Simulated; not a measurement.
# Gd2Rh2, r2SCAN: a self-consistent calculation at fixed positions

Program: an electronic-structure code (development build), plane waves with its own PAW datasets. The cell is strained, with displaced atoms. It was generated, and needn't be a real material.

## Input

Lengths are in Å, energies in eV and positions fractional. Keys for the starting density, mixing and convergence are left out.

```yaml
crystal:
  lattice:
    - [6.944934, -0.112835, 0.225461]
    - [-0.056418, 3.370559, -0.209118]
    - [0.11273, -0.209118, 3.515749]
  atoms:
    - { symbol: Gd, position: [0.011115, 0.029248, 0.069884] }
    - { symbol: Gd, position: [0.504348, 0.000573, 0.012262] }
    - { symbol: Rh, position: [0.251795, 0.516579, 0.510495] }
    - { symbol: Rh, position: [0.731332, 0.441789, 0.466589] }
kpoints:
  mp_grid: { grid: [3, 5, 5], shift: [0.0, 0.5, 0.5] }
magnetization:
  spin_polarized: false
scf:
  occupations: { method: fermi_dirac }
  lower_state_search: standard
hamiltonian:
  pseudopotentials: { kind: paw }
  xc: r2scan
basis:
  ecutwfc: 500
```

## Result

- Free energy: -31509.2390 eV per cell, -7877.3097 eV per atom (its zero depends on the PAW datasets)
- Energy extrapolated to zero smearing: -31509.0833 eV per cell
- Valence electrons: 70
- k-points at the start of the run: 38
- Spin: not polarised

Electrons near each atom are the smooth valence density's integral over a sphere (radii in Å: Gd 1.40, Rh 1.40). The spheres may overlap, only waves up to 11 Å⁻¹ are summed, and the values aren't ionic charges.

| Atom | Electrons |
|---|---|
| Gd 1 | 16.01 |
| Gd 2 | 16.05 |
| Rh 3 | 16.30 |
| Rh 4 | 16.33 |

Long-wave Fourier components of the smooth valence density, as its integral over the cell times exp(-iG·r), in electrons:

| h k l | d, Å | Re | Im |
|---|---|---|---|
| 1 0 0 | 6.932 | -2.03 | -0.79 |
| 0 0 1 | 3.491 | -1.34 | -7.72 |
| 2 0 0 | 3.466 | -0.29 | -4.83 |
| 0 1 0 | 3.351 | 0.16 | -5.16 |
| 1 0 1 | 3.198 | 3.18 | -3.68 |
| 1 -1 0 | 3.050 | -3.81 | 1.75 |
| 1 0 -1 | 3.044 | -2.34 | 3.35 |
| 1 1 0 | 2.986 | 5.91 | -1.14 |
| 0 1 -1 | 2.576 | 36.4 | 4.06 |
| 2 0 1 | 2.539 | 33.8 | -2.93 |
| 1 -1 1 | 2.469 | 0.19 | -1.90 |
| 2 -1 0 | 2.443 | 34.6 | -0.51 |
| 2 0 -1 | 2.387 | 33.4 | 3.22 |
| 2 1 0 | 2.377 | 31.6 | 0.61 |

This state isn't known to be the ground state.
